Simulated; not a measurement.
# Rb4H4, r2SCAN: a self-consistent calculation at fixed positions

Program: an electronic-structure code (development build), plane waves with its own PAW datasets. The cell is strained, with displaced atoms. It was generated, and needn't be a real material.

## Input

Lengths are in Å, energies in eV and positions fractional. Keys for the starting density, mixing and convergence are left out.

```yaml
crystal:
  lattice:
    - [-3.031267, -0.033905, 3.036772]
    - [2.957452, -5.572588, 3.030765]
    - [3.136609, 5.683937, 3.074304]
  atoms:
    - { symbol: Rb, position: [0.970428, 0.003144, 0.997154] }
    - { symbol: Rb, position: [0.008917, 0.519969, 0.509804] }
    - { symbol: Rb, position: [0.492405, 0.017188, 0.500025] }
    - { symbol: Rb, position: [0.47414, 0.494953, 0.009379] }
    - { symbol: H, position: [0.995492, 0.25843, 0.759709] }
    - { symbol: H, position: [0.987951, 0.754581, 0.259721] }
    - { symbol: H, position: [0.49924, 0.256558, 0.230476] }
    - { symbol: H, position: [0.501639, 0.749438, 0.739233] }
kpoints:
  mp_grid: { grid: [4, 3, 3], shift: [0.0, 0.5, 0.5] }
magnetization:
  spin_polarized: false
scf:
  occupations: { method: fermi_dirac }
  lower_state_search: "off"
hamiltonian:
  pseudopotentials: { kind: paw }
  xc: r2scan
basis:
  ecutwfc: 500
```

## Result

- Free energy: -13177.6614 eV per cell, -1647.2077 eV per atom (its zero depends on the PAW datasets)
- Energy extrapolated to zero smearing: -13177.6614 eV per cell
- Valence electrons: 40
- k-points at the start of the run: 19
- Spin: not polarised

Electrons near each atom are the smooth valence density's integral over a sphere (radii in Å: Rb 1.40, H 0.66). The spheres may overlap, only waves up to 11 Å⁻¹ are summed, and the values aren't ionic charges.

| Atom | Electrons |
|---|---|
| Rb 1 | 7.47 |
| Rb 2 | 7.47 |
| Rb 3 | 7.46 |
| Rb 4 | 7.47 |
| H 5 | 0.61 |
| H 6 | 0.61 |
| H 7 | 0.62 |
| H 8 | 0.61 |

Long-wave Fourier components of the smooth valence density, as the integral over the cell of the density times exp(-iG·r), in electrons:

| h k l | d, Å | Re | Im |
|---|---|---|---|
| 0 0 1 | 6.936 | 0.07 | 0.16 |
| 0 1 0 | 6.758 | -0.07 | -0.24 |
| 0 1 -1 | 5.626 | 0.03 | -0.87 |
| 0 1 1 | 4.312 | -0.07 | -0.70 |
| 1 0 0 | 4.290 | -0.03 | -0.35 |
| 1 0 -1 | 3.662 | -0.04 | -0.06 |
| 1 1 0 | 3.641 | -0.12 | 3.08 |
| 1 0 1 | 3.635 | -0.07 | 1.35 |
| 1 -1 0 | 3.603 | 0.01 | 0.57 |
| 0 1 -2 | 3.474 | 0.18 | -1.54 |
| 0 0 2 | 3.468 | 15.8 | -1.13 |
| 1 1 -1 | 3.439 | 15.4 | 1.14 |
| 0 2 -1 | 3.406 | 0.07 | 2.26 |
| 1 -1 1 | 3.385 | 15.2 | 1.92 |

This state isn't known to be the ground state.
